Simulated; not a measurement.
# Nd4Ge6Li4, PBE: a self-consistent calculation at fixed positions

Program: an electronic-structure code (development build), plane waves with its own PAW datasets. The cell is strained, with displaced atoms. It was generated, and needn't be a real material.

## Input

Lengths are in Å, energies in eV and positions fractional. Keys for the starting density, mixing and convergence are left out.

```yaml
crystal:
  lattice:
    - [4.283991, 0.001525, 0.018975]
    - [2.138779, -9.060508, 0.137]
    - [-0.029567, 0.094182, -6.788219]
  atoms:
    - { symbol: Nd, position: [0.443055, 0.098384, 0.731716] }
    - { symbol: Nd, position: [0.570949, 0.927022, 0.213178] }
    - { symbol: Nd, position: [0.709506, 0.698708, 0.751684] }
    - { symbol: Nd, position: [0.391532, 0.310493, 0.275204] }
    - { symbol: Ge, position: [0.088004, 0.855352, 0.927505] }
    - { symbol: Ge, position: [0.006372, 0.110038, 0.438945] }
    - { symbol: Ge, position: [0.905002, 0.156632, 0.061447] }
    - { symbol: Ge, position: [0.062822, 0.860864, 0.543575] }
    - { symbol: Ge, position: [0.268245, 0.441951, 0.726221] }
    - { symbol: Ge, position: [0.688715, 0.552219, 0.195602] }
    - { symbol: Li, position: [0.237876, 0.614532, 0.414291] }
    - { symbol: Li, position: [0.828578, 0.361685, 0.889013] }
    - { symbol: Li, position: [0.757085, 0.421201, 0.53975] }
    - { symbol: Li, position: [0.216374, 0.631678, 0.071617] }
kpoints:
  mp_grid: { grid: [4, 2, 3], shift: [0.0, 0.0, 0.5] }
magnetization:
  spin_polarized: false
scf:
  occupations: { method: fermi_dirac }
  lower_state_search: "off"
hamiltonian:
  pseudopotentials: { kind: paw }
  xc: pbe
basis:
  ecutwfc: 420
```

## Result

- Free energy: -55912.8293 eV per cell, -3993.7735 eV per atom (its zero depends on the PAW datasets)
- Energy extrapolated to zero smearing: -55911.7072 eV per cell
- Valence electrons: 152
- k-points at the start of the run: 14
- Spin: not polarised

Electrons near each atom are the smooth valence density's integral over a sphere (radii in Å: Nd 1.40, Ge 1.40, Li 1.40). The spheres may overlap, only waves up to 11 Å⁻¹ are summed, and the values aren't ionic charges.

| Atom | Electrons |
|---|---|
| Nd 1 | 11.60 |
| Nd 2 | 11.59 |
| Nd 3 | 11.69 |
| Nd 4 | 11.64 |
| Ge 5 | 13.17 |
| Ge 6 | 13.21 |
| Ge 7 | 13.10 |
| Ge 8 | 13.14 |
| Ge 9 | 13.00 |
| Ge 10 | 13.00 |
| Li 11 | 3.10 |
| Li 12 | 3.22 |
| Li 13 | 3.12 |
| Li 14 | 3.33 |

Long-wave Fourier components of the smooth valence density, as its integral over the cell times exp(-iG·r), in electrons:

| h k l | d, Å | Re | Im |
|---|---|---|---|
| 0 1 0 | 9.059 | 14.0 | -0.36 |
| 0 0 1 | 6.786 | 0.79 | 0.32 |
| 0 1 -1 | 5.505 | 8.95 | 3.95 |
| 0 1 1 | 5.360 | -14.3 | 1.75 |
| 0 2 0 | 4.529 | 6.03 | 0.24 |
| 1 0 0 | 4.170 | 10.9 | -1.54 |
| 1 1 0 | 4.168 | 13.6 | 2.54 |
| 0 2 -1 | 3.817 | 2.85 | 1.74 |
| 0 2 1 | 3.720 | -12.6 | -6.14 |
| 1 1 -1 | 3.576 | 15.7 | 2.95 |
| 1 0 -1 | 3.556 | -18.3 | 5.03 |
| 1 0 1 | 3.549 | 12.2 | 17.1 |
| 1 1 1 | 3.528 | -13.0 | -12.3 |
| 1 -1 0 | 3.495 | 23.2 | -6.58 |

This state isn't known to be the ground state.
